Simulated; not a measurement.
# TeCo3O6, PBE +U: a self-consistent calculation at fixed positions

Program: an electronic-structure code (development build), plane waves with its own PAW datasets. The cell is a known structure type with other elements put in, then strained and with its atoms displaced. It was generated, and needn't be a real material.

## Input

Lengths are in Å, energies in eV and positions fractional. Keys for the starting density, mixing and convergence are left out.

```yaml
crystal:
  lattice:
    - [2.534944, 4.40534, -0.131425]
    - [-2.655186, 4.474762, -0.183481]
    - [-2.568344, 1.351409, 4.358696]
  atoms:
    - { symbol: Te, position: [0.69988, 0.581432, 0.129038] }
    - { symbol: Co, position: [0.499658, 0.982762, 0.512896] }
    - { symbol: Co, position: [0.219002, 0.585966, 0.631315] }
    - { symbol: Co, position: [0.017299, 0.97173, 0.044068] }
    - { symbol: O, position: [0.91897, 0.468236, 0.848093] }
    - { symbol: O, position: [0.623586, 0.03445, 0.854244] }
    - { symbol: O, position: [0.315928, 0.762104, 0.844913] }
    - { symbol: O, position: [0.432775, 0.75387, 0.337609] }
    - { symbol: O, position: [0.811653, 0.099722, 0.335674] }
    - { symbol: O, position: [0.087852, 0.470685, 0.336664] }
kpoints:
  mp_grid: { grid: [4, 5, 4], shift: [0.5, 0.5, 0.0] }
magnetization:
  spin_polarized: true
scf:
  occupations: { method: cold, width: 0.0915 }
hamiltonian:
  pseudopotentials: { kind: paw }
  xc: pbe
  hubbard:
    projectors: all-electron-ortho-atomic
    sites: [{ species: Co, l: d, u_eff: 4.61 }]
    double_counting: amf
basis:
  ecutwfc: 420
```

## Result

- Free energy: -25762.9780 eV per cell, -2576.2978 eV per atom (its zero depends on the PAW datasets)
- Energy extrapolated to zero smearing: -25762.9780 eV per cell
- Valence electrons: 103
- k-points at the start of the run: 40
- Spin: collinear
- Total spin moment of the cell: about 1.0 μB

Electrons near each atom are the smooth valence density's integral over a sphere (radii in Å: Te 1.40, Co 1.39, O 0.95). The spheres may overlap, only waves up to 11 Å⁻¹ are summed, and the values aren't ionic charges. The spin moments are the program's own, from other spheres that don't overlap.

| Atom | Electrons | Spin moment, μB |
|---|---|---|
| Te 1 | 15.32 | 0.00 |
| Co 2 | 16.77 | 0.81 |
| Co 3 | 16.69 | 0.82 |
| Co 4 | 16.89 | -0.81 |
| O 5 | 5.73 | 0.02 |
| O 6 | 5.79 | 0.02 |
| O 7 | 5.84 | 0.04 |
| O 8 | 5.85 | 0.00 |
| O 9 | 5.75 | 0.03 |
| O 10 | 5.81 | -0.01 |

Long-wave Fourier components of the smooth valence density, as its integral over the cell times exp(-iG·r), in electrons:

| h k l | d, Å | Re | Im |
|---|---|---|---|
| 0 0 1 | 4.428 | -1.02 | -1.34 |
| 1 1 0 | 4.296 | 1.95 | -0.20 |
| 0 1 1 | 4.218 | -0.80 | -2.73 |
| 1 0 0 | 4.176 | -0.44 | -3.18 |
| 0 1 0 | 3.838 | 5.59 | 20.4 |
| 1 0 -1 | 3.718 | 5.24 | 18.5 |
| 1 1 1 | 3.569 | 4.48 | -16.5 |
| 1 1 -1 | 2.754 | 30.4 | -9.14 |
| 1 0 1 | 2.632 | 30.9 | 10.2 |
| 0 1 2 | 2.612 | 30.7 | 9.81 |
| 1 2 1 | 2.596 | 30.1 | -1.57 |
| 1 -1 -1 | 2.594 | 32.1 | 0.11 |
| 2 1 0 | 2.539 | 30.5 | -0.22 |
| 0 1 -1 | 2.347 | 4.18 | 3.67 |

This state isn't known to be the ground state.
